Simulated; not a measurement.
# Dy4Ge8Ni4, PBE: a self-consistent calculation at fixed positions

Program: an electronic-structure code (development build), plane waves with its own PAW datasets. The cell is a slab in vacuum. It was generated, and needn't be a real material.

## Input

Lengths are in Å, energies in eV and positions fractional. Keys for the starting density, mixing and convergence are left out.

```yaml
crystal:
  lattice:
    - [9.502599, 0.0, 0.0]
    - [-4.412826, 8.598537, 0.0]
    - [0.0, 0.0, 15.301928]
  atoms:
    - { symbol: Dy, position: [0.666975, 0.29137, 0.03522] }
    - { symbol: Dy, position: [0.251995, 0.68247, 0.016864] }
    - { symbol: Dy, position: [0.110254, 0.100481, 0.231439] }
    - { symbol: Dy, position: [0.630423, 0.634526, 0.100998] }
    - { symbol: Ge, position: [0.880386, 0.067668, 0.026734] }
    - { symbol: Ge, position: [0.084007, 0.900495, 0.036735] }
    - { symbol: Ge, position: [0.453603, 0.294331, 0.149303] }
    - { symbol: Ge, position: [0.295476, 0.441354, 0.147373] }
    - { symbol: Ge, position: [0.189315, 0.862698, 0.181638] }
    - { symbol: Ge, position: [0.925721, 0.579609, 0.121043] }
    - { symbol: Ge, position: [0.544833, 0.928762, 0.112909] }
    - { symbol: Ge, position: [0.8209, 0.229706, 0.201681] }
    - { symbol: Ni, position: [0.445174, 0.758672, 0.215412] }
    - { symbol: Ni, position: [0.004742, 0.357827, 0.089135] }
    - { symbol: Ni, position: [0.348538, 0.069131, 0.101253] }
    - { symbol: Ni, position: [0.722948, 0.421363, 0.223987] }
kpoints:
  mp_grid: { grid: [2, 2, 1], shift: [0.5, 0.5, 0.0] }
magnetization:
  spin_polarized: false
scf:
  occupations: { method: fermi_dirac }
  lower_state_search: "off"
hamiltonian:
  pseudopotentials: { kind: paw }
  xc: pbe
basis:
  ecutwfc: 420
```

## Result

- Free energy: -100120.5564 eV per cell, -6257.5348 eV per atom (its zero depends on the PAW datasets)
- Energy extrapolated to zero smearing: -100118.8159 eV per cell
- Valence electrons: 264
- k-points at the start of the run: 2
- Spin: not polarised

Electrons near each atom are the smooth valence density's integral over a sphere (radii in Å: Dy 1.40, Ge 1.40, Ni 1.38). The spheres may overlap, only waves up to 11 Å⁻¹ are summed, and the values aren't ionic charges.

| Atom | Electrons |
|---|---|
| Dy 1 | 17.94 |
| Dy 2 | 17.84 |
| Dy 3 | 17.83 |
| Dy 4 | 17.84 |
| Ge 5 | 12.50 |
| Ge 6 | 12.75 |
| Ge 7 | 13.33 |
| Ge 8 | 12.80 |
| Ge 9 | 12.97 |
| Ge 10 | 12.82 |
| Ge 11 | 12.91 |
| Ge 12 | 12.73 |
| Ni 13 | 17.35 |
| Ni 14 | 17.43 |
| Ni 15 | 17.94 |
| Ni 16 | 17.40 |

Long-wave Fourier components of the smooth valence density, as the integral over the cell of the density times exp(-iG·r), in electrons:

| h k l | d, Å | Re | Im |
|---|---|---|---|
| 0 0 1 | 15.302 | 166 | -164 |
| 0 1 0 | 8.598 | -1.70 | -16.0 |
| 1 0 0 | 8.454 | -5.31 | -8.98 |
| 1 -1 0 | 8.177 | -27.8 | -16.7 |
| 0 0 2 | 7.651 | 2.52 | -157 |
| 0 1 1 | 7.496 | -17.1 | -0.65 |
| 0 1 -1 | 7.496 | 14.3 | -9.15 |
| 1 0 1 | 7.400 | -7.33 | 4.83 |
| 1 0 -1 | 7.400 | 4.86 | -15.8 |
| 1 -1 1 | 7.212 | -37.9 | -0.93 |
| 1 -1 -1 | 7.212 | -12.0 | -18.4 |
| 0 1 2 | 5.716 | -6.83 | 19.7 |
| 0 1 -2 | 5.716 | 14.4 | 0.74 |
| 1 0 2 | 5.673 | 4.51 | 17.2 |

This state isn't known to be the ground state. Spin polarisation was switched off, and a magnetic state may lie much lower.
